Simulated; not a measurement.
# Sr4Fe2F2O6, PBE: a self-consistent calculation at fixed positions

Program: an electronic-structure code (development build), plane waves with its own PAW datasets. The cell is strained, with displaced atoms. It was generated, and needn't be a real material.

## Input

Lengths are in Å, energies in eV and positions fractional. Keys for the starting density, mixing and convergence are left out.

```yaml
crystal:
  lattice:
    - [3.891174, -0.009088, 0.00667]
    - [-0.009088, 3.713442, -0.062304]
    - [0.022729, -0.212297, 12.979624]
  atoms:
    - { symbol: Sr, position: [0.258191, 0.290224, 0.127521] }
    - { symbol: Sr, position: [0.746577, 0.770756, 0.880505] }
    - { symbol: Sr, position: [0.19888, 0.257496, 0.390779] }
    - { symbol: Sr, position: [0.758191, 0.80249, 0.5799] }
    - { symbol: Fe, position: [0.733705, 0.775316, 0.28873] }
    - { symbol: Fe, position: [0.168965, 0.281, 0.741188] }
    - { symbol: F, position: [0.672505, 0.76816, 0.070108] }
    - { symbol: F, position: [0.309304, 0.28363, 0.945561] }
    - { symbol: O, position: [0.238355, 0.767209, 0.257647] }
    - { symbol: O, position: [0.750994, 0.23139, 0.235191] }
    - { symbol: O, position: [0.763948, 0.255028, 0.76233] }
    - { symbol: O, position: [0.287696, 0.743426, 0.762579] }
    - { symbol: O, position: [0.71696, 0.720088, 0.429172] }
    - { symbol: O, position: [0.239828, 0.288921, 0.57518] }
kpoints:
  mp_grid: { grid: [5, 5, 2], shift: [0.5, 0.0, 0.5] }
magnetization:
  spin_polarized: false
scf:
  occupations: { method: fermi_dirac }
  lower_state_search: "off"
hamiltonian:
  pseudopotentials: { kind: paw }
  xc: pbe
basis:
  ecutwfc: 420
```

## Result

- Free energy: -28169.2134 eV per cell, -2012.0867 eV per atom (its zero depends on the PAW datasets)
- Energy extrapolated to zero smearing: -28169.0535 eV per cell
- Valence electrons: 122
- k-points at the start of the run: 25
- Spin: not polarised

Electrons near each atom are the smooth valence density's integral over a sphere (radii in Å: Sr 1.40, Fe 1.40, F 0.96, O 0.95). The spheres may overlap, only waves up to 11 Å⁻¹ are summed, and the values aren't ionic charges.

| Atom | Electrons |
|---|---|
| Sr 1 | 8.19 |
| Sr 2 | 8.19 |
| Sr 3 | 8.22 |
| Sr 4 | 8.39 |
| Fe 5 | 16.57 |
| Fe 6 | 17.07 |
| F 7 | 6.70 |
| F 8 | 6.70 |
| O 9 | 5.70 |
| O 10 | 5.69 |
| O 11 | 5.83 |
| O 12 | 5.69 |
| O 13 | 5.78 |
| O 14 | 5.58 |

Long-wave Fourier components of the smooth valence density, as its integral over the cell times exp(-iG·r), in electrons:

| h k l | d, Å | Re | Im |
|---|---|---|---|
| 0 0 1 | 12.974 | -3.44 | -1.85 |
| 0 0 2 | 6.487 | -27.4 | 6.40 |
| 0 0 3 | 4.325 | 4.30 | -2.20 |
| 1 0 0 | 3.891 | 0.47 | 1.52 |
| 1 0 1 | 3.731 | 10.8 | 3.65 |
| 1 0 -1 | 3.724 | -23.2 | -9.14 |
| 0 1 0 | 3.712 | -1.51 | 0.11 |
| 0 1 -1 | 3.600 | -19.7 | 0.77 |
| 0 1 1 | 3.538 | 18.0 | -7.29 |
| 1 0 2 | 3.342 | -14.6 | 1.43 |
| 1 0 -2 | 3.332 | -1.06 | 1.43 |
| 0 1 -2 | 3.269 | 7.57 | 2.45 |
| 0 0 4 | 3.244 | 16.7 | -10.9 |
| 0 1 2 | 3.177 | -9.31 | 3.01 |

This state isn't known to be the ground state.
